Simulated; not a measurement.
# Sr2I4, a composed functional: a self-consistent calculation at fixed positions

Program: an electronic-structure code (development build), plane waves with its own PAW datasets. The cell is a known structure type with other elements put in, at an estimated volume, with no exact symmetry. It was generated, and needn't be a real material.

## Input

Lengths are in Å, energies in eV and positions fractional. Keys for the starting density, mixing and convergence are left out.

```yaml
crystal:
  lattice:
    - [-3.11568041, 4.77897805, 4.77812764]
    - [6.05428573, 0.05297212, -0.16101854]
    - [3.20208298, 4.91033241, -4.85625952]
  atoms:
    - { symbol: Sr, position: [0.297951, 0.085547, 0.195798] }
    - { symbol: Sr, position: [0.703387, 0.941779, 0.781807] }
    - { symbol: I, position: [0.265542, 0.373405, 0.578153] }
    - { symbol: I, position: [0.856946, 0.251779, 0.256952] }
    - { symbol: I, position: [0.672831, 0.549082, 0.467916] }
    - { symbol: I, position: [0.108196, 0.698365, 0.742782] }
kpoints:
  mp_grid: { grid: [3, 4, 3], shift: [0.5, 0.5, 0.5] }
magnetization:
  spin_polarized: false
scf:
  occupations: { method: fermi_dirac }
  lower_state_search: "off"
hamiltonian:
  pseudopotentials: { kind: paw }
  xc:
    exchange: { pbe: { weight: 1.0, kappa: 1.116, mu: 0.2685 } }
    correlation: pbe
basis:
  ecutwfc: 420
```

## Result

- Free energy: -37416.5022 eV per cell, -6236.0837 eV per atom (its zero depends on the PAW datasets)
- Energy extrapolated to zero smearing: -37416.4569 eV per cell
- Valence electrons: 88
- k-points at the start of the run: 18
- Spin: not polarised

Electrons near each atom are the smooth valence density's integral over a sphere (radii in Å: Sr 1.40, I 1.40). The spheres may overlap, only waves up to 11 Å⁻¹ are summed, and the values aren't ionic charges.

| Atom | Electrons |
|---|---|
| Sr 1 | 7.85 |
| Sr 2 | 7.87 |
| I 3 | 15.14 |
| I 4 | 15.08 |
| I 5 | 15.15 |
| I 6 | 15.09 |

Long-wave Fourier components of the smooth valence density, as its integral over the cell times exp(-iG·r), in electrons:

| h k l | d, Å | Re | Im |
|---|---|---|---|
| 0 0 1 | 6.822 | -25.6 | 4.50 |
| 1 0 0 | 6.717 | 8.19 | 0.72 |
| 1 -1 -1 | 5.225 | -14.6 | -0.38 |
| 0 1 1 | 5.169 | -2.38 | -1.52 |
| 1 -1 0 | 5.091 | -0.02 | 0.23 |
| 0 1 0 | 4.974 | -15.2 | -7.53 |
| 1 0 1 | 4.844 | 21.4 | 1.96 |
| 1 0 -1 | 4.731 | -10.3 | -3.57 |
| 0 1 2 | 3.594 | -28.3 | 1.37 |
| 1 -1 -2 | 3.589 | 27.5 | -0.45 |
| 2 -1 -1 | 3.532 | -14.9 | -4.35 |
| 2 -1 0 | 3.512 | -23.4 | -0.84 |
| 1 1 1 | 3.480 | -29.7 | -5.37 |
| 1 -1 1 | 3.460 | -16.4 | 1.98 |

This state isn't known to be the ground state.
